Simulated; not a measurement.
# CsF6BiCu2O4H4, r2SCAN +U: a self-consistent calculation at fixed positions

Program: an electronic-structure code (development build), plane waves with its own PAW datasets. The cell is a stack of two films. It was generated, and needn't be a real material.

## Input

Lengths are in Å, energies in eV and positions fractional. Keys for the starting density, mixing and convergence are left out.

```yaml
crystal:
  lattice:
    - [5.406102, 0.003433, 0.003157]
    - [-0.277726, -5.508447, -0.000596]
    - [0.005052, 0.000684, 8.647661]
  atoms:
    - { symbol: Cs, position: [0.907123, 0.837433, 0.532808] }
    - { symbol: F, position: [0.588447, 0.202297, 0.077432] }
    - { symbol: F, position: [0.268994, 0.094589, 0.31001] }
    - { symbol: F, position: [0.185534, 0.517094, 0.12246] }
    - { symbol: F, position: [0.345591, 0.548257, 0.411179] }
    - { symbol: F, position: [0.661911, 0.656926, 0.187012] }
    - { symbol: F, position: [0.729514, 0.23159, 0.374083] }
    - { symbol: Bi, position: [0.454352, 0.358249, 0.249047] }
    - { symbol: Cu, position: [0.356729, 0.58506, 0.823672], spin: 1.0 }
    - { symbol: Cu, position: [0.856619, 0.28521, 0.712966], spin: 1.0 }
    - { symbol: O, position: [0.351887, 0.865458, 0.960451] }
    - { symbol: O, position: [0.845884, 0.093722, 0.913866] }
    - { symbol: O, position: [0.412831, 0.290859, 0.70222] }
    - { symbol: O, position: [0.907521, 0.559286, 0.838721] }
    - { symbol: H, position: [0.198246, 0.980597, 0.949228] }
    - { symbol: H, position: [0.699465, 0.98876, 0.940698] }
    - { symbol: H, position: [0.411418, 0.104263, 0.735481] }
    - { symbol: H, position: [0.912119, 0.732413, 0.820494] }
kpoints:
  mp_grid: { grid: [4, 3, 2], shift: [0.0, 0.0, 0.0] }
magnetization:
  spin_polarized: true
scf:
  occupations: { method: fermi_dirac, width: 0.1205 }
hamiltonian:
  pseudopotentials: { kind: paw }
  xc: r2scan
  hubbard:
    projectors: all-electron-ortho-atomic
    sites: [{ species: Cu, l: d, u: 6.66, j: 0.51 }]
basis:
  ecutwfc: 500
```

## Result

- Free energy: -38545.4267 eV per cell, -2141.4126 eV per atom (its zero depends on the PAW datasets)
- Energy extrapolated to zero smearing: -38545.3741 eV per cell
- Valence electrons: 132
- k-points at the start of the run: 14
- Spin: collinear
- Total spin moment of the cell: about 2.0 μB

Electrons near each atom are the smooth valence density's integral over a sphere (radii in Å: Cs 1.40, F 0.96, Bi 1.40, Cu 1.40, O 0.95, H 0.66). The spheres may overlap, only waves up to 11 Å⁻¹ are summed, and the values aren't ionic charges. The spin moments are the program's own, from other spheres that don't overlap.

| Atom | Electrons | Spin moment, μB |
|---|---|---|
| Cs 1 | 6.68 | 0.00 |
| F 2 | 6.79 | 0.05 |
| F 3 | 6.85 | 0.00 |
| F 4 | 6.69 | 0.02 |
| F 5 | 6.81 | 0.00 |
| F 6 | 6.71 | 0.00 |
| F 7 | 6.76 | 0.00 |
| Bi 8 | 13.95 | 0.00 |
| Cu 9 | 18.26 | 0.55 |
| Cu 10 | 18.58 | 0.12 |
| O 11 | 5.65 | 0.12 |
| O 12 | 5.63 | 0.26 |
| O 13 | 5.69 | 0.03 |
| O 14 | 5.78 | 0.09 |
| H 15 | 0.81 | 0.00 |
| H 16 | 1.00 | -0.01 |
| H 17 | 0.83 | 0.00 |
| H 18 | 1.07 | 0.00 |

Long-wave Fourier components of the smooth valence density, as its integral over the cell times exp(-iG·r), in electrons:

| h k l | d, Å | Re | Im |
|---|---|---|---|
| 0 0 1 | 8.648 | 11.1 | 10.2 |
| 0 1 0 | 5.508 | -27.4 | -22.1 |
| 1 0 0 | 5.399 | -17.9 | -1.98 |
| 0 1 -1 | 4.646 | -2.26 | 14.8 |
| 0 1 1 | 4.646 | -5.11 | 2.94 |
| 1 0 1 | 4.582 | -15.5 | 12.8 |
| 1 0 -1 | 4.577 | -0.72 | -25.5 |
| 0 0 2 | 4.324 | -32.5 | 13.8 |
| 1 -1 0 | 3.958 | -7.59 | 12.4 |
| 1 1 0 | 3.761 | 30.1 | 14.3 |
| 1 -1 1 | 3.600 | -28.7 | -12.5 |
| 1 -1 -1 | 3.598 | 11.2 | 26.0 |
| 1 1 1 | 3.450 | 10.0 | 15.9 |
| 1 1 -1 | 3.448 | -11.1 | -13.7 |

This state isn't known to be the ground state.
